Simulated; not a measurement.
# Na2Ta2Ge2O10, a composed functional: a self-consistent calculation at fixed positions

Program: an electronic-structure code (development build), plane waves with its own PAW datasets. The cell matches entry 2102920 of the Crystallography Open Database, at 1.020 times its volume per atom.

## Input

Lengths are in Å, energies in eV and positions fractional. Keys for the starting density, mixing and convergence are left out.

```yaml
crystal:
  lattice:
    - [3.449837, 4.496264, 0.0]
    - [3.449837, -4.496264, 0.0]
    - [3.13909, 0.0, -6.775592]
  atoms:
    - { symbol: Na, position: [0.32594, 0.67406, 0.25] }
    - { symbol: Na, position: [0.67406, 0.32594, 0.75] }
    - { symbol: Ta, position: [0.0, 0.0, 0.0] }
    - { symbol: Ta, position: [0.0, 0.0, 0.5] }
    - { symbol: Ge, position: [0.31758, 0.68242, 0.75] }
    - { symbol: Ge, position: [0.68242, 0.31758, 0.25] }
    - { symbol: O, position: [0.06634, 0.93366, 0.25] }
    - { symbol: O, position: [0.93366, 0.06634, 0.75] }
    - { symbol: O, position: [0.63408, 0.75742, 0.58882] }
    - { symbol: O, position: [0.24258, 0.36592, 0.91118] }
    - { symbol: O, position: [0.36592, 0.24258, 0.41118] }
    - { symbol: O, position: [0.75742, 0.63408, 0.08882] }
    - { symbol: O, position: [0.30306, 0.89238, 0.88763] }
    - { symbol: O, position: [0.10762, 0.69694, 0.61237] }
    - { symbol: O, position: [0.69694, 0.10762, 0.11237] }
    - { symbol: O, position: [0.89238, 0.30306, 0.38763] }
kpoints:
  mp_grid: { grid: [4, 4, 3], shift: [0.5, 0.5, 0.5] }
magnetization:
  spin_polarized: false
scf:
  occupations: { method: fermi_dirac, width: 0.0931 }
  lower_state_search: "off"
hamiltonian:
  pseudopotentials: { kind: paw }
  xc: { exchange: r2scan, correlation: pbesol }
basis:
  ecutwfc: 500
```

## Result

- Free energy: -37224.6784 eV per cell, -2326.5424 eV per atom (its zero depends on the PAW datasets)
- Energy extrapolated to zero smearing: -37224.6784 eV per cell
- Valence electrons: 132
- k-points at the start of the run: 16
- Spin: not polarised

Electrons near each atom are the smooth valence density's integral over a sphere (radii in Å: Na 1.40, Ta 1.40, Ge 1.40, O 0.95). The spheres may overlap, only waves up to 11 Å⁻¹ are summed, and the values aren't ionic charges.

| Atom | Electrons |
|---|---|
| Na 1 | 8.28 |
| Na 2 | 8.28 |
| Ta 3 | 11.67 |
| Ta 4 | 11.67 |
| Ge 5 | 14.85 |
| Ge 6 | 14.85 |
| O 7 | 5.86 |
| O 8 | 5.86 |
| O 9 | 5.84 |
| O 10 | 5.84 |
| O 11 | 5.84 |
| O 12 | 5.84 |
| O 13 | 5.84 |
| O 14 | 5.84 |
| O 15 | 5.84 |
| O 16 | 5.84 |

Long-wave Fourier components of the smooth valence density, as its integral over the cell times exp(-iG·r), in electrons:

| h k l | d, Å | Re | Im |
|---|---|---|---|
| 0 1 0 | 5.138 | 10.8 | 0.00 |
| 1 0 0 | 5.138 | 10.8 | 0.00 |
| 0 1 1 | 5.010 | -12.9 | 0.00 |
| 1 0 1 | 5.010 | 12.9 | 0.00 |
| 1 -1 0 | 4.496 | -1.34 | 0.00 |
| 1 -1 1 | 3.746 | -12.0 | 0.00 |
| 1 -1 -1 | 3.746 | 12.0 | 0.00 |
| 0 1 -1 | 3.547 | 15.9 | 0.00 |
| 1 0 -1 | 3.547 | -15.9 | 0.00 |
| 0 1 2 | 3.422 | 36.6 | 0.00 |
| 1 0 2 | 3.422 | 36.6 | 0.00 |
| 0 0 2 | 3.388 | -17.9 | 0.00 |
| 1 1 0 | 3.130 | 47.2 | 0.00 |
| 1 1 2 | 3.016 | -27.3 | 0.00 |

This state isn't known to be the ground state.
